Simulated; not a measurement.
# Fe2O6Sr2, PBE +U: a self-consistent calculation at fixed positions

Program: an electronic-structure code (development build), plane waves with its own PAW datasets. The cell is a known structure type with other elements put in, at an estimated volume. It was generated, and needn't be a real material.

## Input

Lengths are in Å, energies in eV and positions fractional. Keys for the starting density, mixing and convergence are left out.

```yaml
crystal:
  lattice:
    - [3.97419001, 0.0, 0.0]
    - [0.0, 3.97419001, 0.0]
    - [0.0, 0.0, 7.94838002]
  atoms:
    - { symbol: Fe, position: [0.0, 0.0, 0.0], spin: 4.0 }
    - { symbol: Fe, position: [0.0, 0.0, 0.5], spin: 4.0 }
    - { symbol: O, position: [0.5, 0.0, 0.0] }
    - { symbol: O, position: [0.5, 0.0, 0.5] }
    - { symbol: O, position: [0.0, 0.5, 0.0] }
    - { symbol: O, position: [0.0, 0.5, 0.5] }
    - { symbol: O, position: [0.0, 0.0, 0.25] }
    - { symbol: O, position: [0.0, 0.0, 0.75] }
    - { symbol: Sr, position: [0.5, 0.5, 0.25] }
    - { symbol: Sr, position: [0.5, 0.5, 0.75] }
kpoints:
  mp_grid: { grid: [5, 5, 3], shift: [0.0, 0.0, 0.5] }
magnetization:
  spin_polarized: true
scf:
  occupations: { method: fermi_dirac, width: 0.0143 }
hamiltonian:
  pseudopotentials: { kind: paw }
  xc: pbe
  hubbard:
    projectors: all-electron-ortho-atomic
    sites: [{ species: Fe, l: d, u_eff: 6.23 }]
basis:
  ecutwfc: 420
```

## Result

- Free energy: -19451.7808 eV per cell, -1945.1781 eV per atom (its zero depends on the PAW datasets)
- Energy extrapolated to zero smearing: -19451.7780 eV per cell
- Valence electrons: 88
- k-points at the start of the run: 12
- Spin: collinear
- Total spin moment of the cell: about 9.0 μB

Electrons near each atom are the smooth valence density's integral over a sphere (radii in Å: Fe 1.40, O 0.95, Sr 1.40). The spheres may overlap, only waves up to 11 Å⁻¹ are summed, and the values aren't ionic charges. The spin moments are the program's own, from other spheres that don't overlap.

| Atom | Electrons | Spin moment, μB |
|---|---|---|
| Fe 1 | 15.92 | 3.78 |
| Fe 2 | 15.92 | 3.78 |
| O 3 | 5.64 | 0.10 |
| O 4 | 5.64 | 0.10 |
| O 5 | 5.64 | 0.10 |
| O 6 | 5.64 | 0.10 |
| O 7 | 5.64 | 0.11 |
| O 8 | 5.64 | 0.11 |
| Sr 9 | 8.02 | 0.00 |
| Sr 10 | 8.02 | 0.00 |

Long-wave Fourier components of the smooth valence density, as its integral over the cell times exp(-iG·r), in electrons:

| h k l | d, Å | Re | Im |
|---|---|---|---|
| 0 0 2 | 3.974 | 23.3 | 0.00 |
| 0 1 0 | 3.974 | 23.3 | 0.00 |
| 1 0 0 | 3.974 | 23.3 | 0.00 |
| 0 1 2 | 2.810 | 21.2 | 0.00 |
| 0 1 -2 | 2.810 | 21.2 | 0.00 |
| 1 0 2 | 2.810 | 21.2 | 0.00 |
| 1 0 -2 | 2.810 | 21.2 | 0.00 |
| 1 1 0 | 2.810 | 21.2 | 0.00 |
| 1 -1 0 | 2.810 | 21.2 | 0.00 |
| 1 1 2 | 2.295 | -9.04 | 0.00 |
| 1 1 -2 | 2.295 | -9.04 | 0.00 |
| 1 -1 2 | 2.295 | -9.04 | 0.00 |
| 1 -1 -2 | 2.295 | -9.04 | 0.00 |
| 0 0 4 | 1.987 | 38.8 | 0.00 |

This state isn't known to be the ground state.
